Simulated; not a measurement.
# Rb2Cu6S4, PBE +U: a self-consistent calculation at fixed positions

Program: an electronic-structure code (development build), plane waves with its own PAW datasets. The cell is a slab in vacuum. It was generated, and needn't be a real material.

## Input

Lengths are in Å, energies in eV and positions fractional. Keys for the starting density, mixing and convergence are left out.

```yaml
crystal:
  lattice:
    - [4.081315, 0.0, 0.0]
    - [-1.959486, 7.495139, 0.0]
    - [0.0, 0.0, 23.16598478]
  atoms:
    - { symbol: Rb, position: [0.134861, 0.311232, 0.36691728] }
    - { symbol: Rb, position: [0.896556, 0.8099, 0.39128241] }
    - { symbol: Cu, position: [0.672307, 0.400566, 0.50174929], spin: 1.0 }
    - { symbol: Cu, position: [0.516303, 0.141982, 0.59532926], spin: 1.0 }
    - { symbol: Cu, position: [0.801114, 0.681632, 0.57111228], spin: 1.0 }
    - { symbol: Cu, position: [0.387238, 0.866277, 0.5240367], spin: 1.0 }
    - { symbol: Cu, position: [0.171266, 0.434602, 0.57820048], spin: 1.0 }
    - { symbol: Cu, position: [0.023524, 0.10877, 0.51568115], spin: 1.0 }
    - { symbol: S, position: [0.515545, 0.106907, 0.46221798] }
    - { symbol: S, position: [0.643579, 0.419923, 0.63308273] }
    - { symbol: S, position: [0.256622, 0.58394, 0.48865906] }
    - { symbol: S, position: [0.925371, 0.959074, 0.6074315] }
kpoints:
  mp_grid: { grid: [5, 3, 1], shift: [0.0, 0.5, 0.0] }
magnetization:
  spin_polarized: true
scf:
  occupations: { method: fermi_dirac }
  lower_state_search: "off"
hamiltonian:
  pseudopotentials: { kind: paw }
  xc: pbe
  hubbard:
    projectors: all-electron-ortho-atomic
    sites: [{ species: Cu, l: d, u: 3.33, j: 0.53 }]
efield:
  axis: 3
  dipole_correction: true
basis:
  ecutwfc: 420
```

## Result

- Free energy: -49895.1258 eV per cell, -4157.9271 eV per atom (its zero depends on the PAW datasets)
- Energy extrapolated to zero smearing: -49895.0609 eV per cell
- Valence electrons: 156
- k-points at the start of the run: 8
- Spin: collinear, with every site's spin moment under 0.01 μB

Electrons near each atom are the smooth valence density's integral over a sphere (radii in Å: Rb 1.40, Cu 1.40, S 1.32). The spheres may overlap, only waves up to 11 Å⁻¹ are summed, and the values aren't ionic charges.

| Atom | Electrons |
|---|---|
| Rb 1 | 7.46 |
| Rb 2 | 7.46 |
| Cu 3 | 18.46 |
| Cu 4 | 18.51 |
| Cu 5 | 18.52 |
| Cu 6 | 18.60 |
| Cu 7 | 18.53 |
| Cu 8 | 18.54 |
| S 9 | 5.41 |
| S 10 | 5.27 |
| S 11 | 5.36 |
| S 12 | 5.26 |

Long-wave Fourier components of the smooth valence density, as its integral over the cell times exp(-iG·r), in electrons:

| h k l | d, Å | Re | Im |
|---|---|---|---|
| 0 0 1 | 23.166 | -139 | 26.9 |
| 0 0 2 | 11.583 | 95.6 | -48.2 |
| 0 0 3 | 7.722 | -46.6 | 58.9 |
| 0 1 0 | 7.495 | -1.34 | -15.2 |
| 0 1 1 | 7.131 | 3.33 | 10.0 |
| 0 1 -1 | 7.131 | -2.94 | 14.4 |
| 0 1 2 | 6.293 | -2.28 | -1.59 |
| 0 1 -2 | 6.293 | 6.99 | -9.12 |
| 0 0 4 | 5.792 | 10.1 | -56.6 |
| 0 1 3 | 5.378 | -1.39 | -4.84 |
| 0 1 -3 | 5.378 | -7.83 | 3.87 |
| 0 0 5 | 4.633 | 5.97 | 43.3 |
| 0 1 4 | 4.583 | 7.24 | 5.18 |
| 0 1 -4 | 4.583 | 4.33 | -2.13 |

This state isn't known to be the ground state.
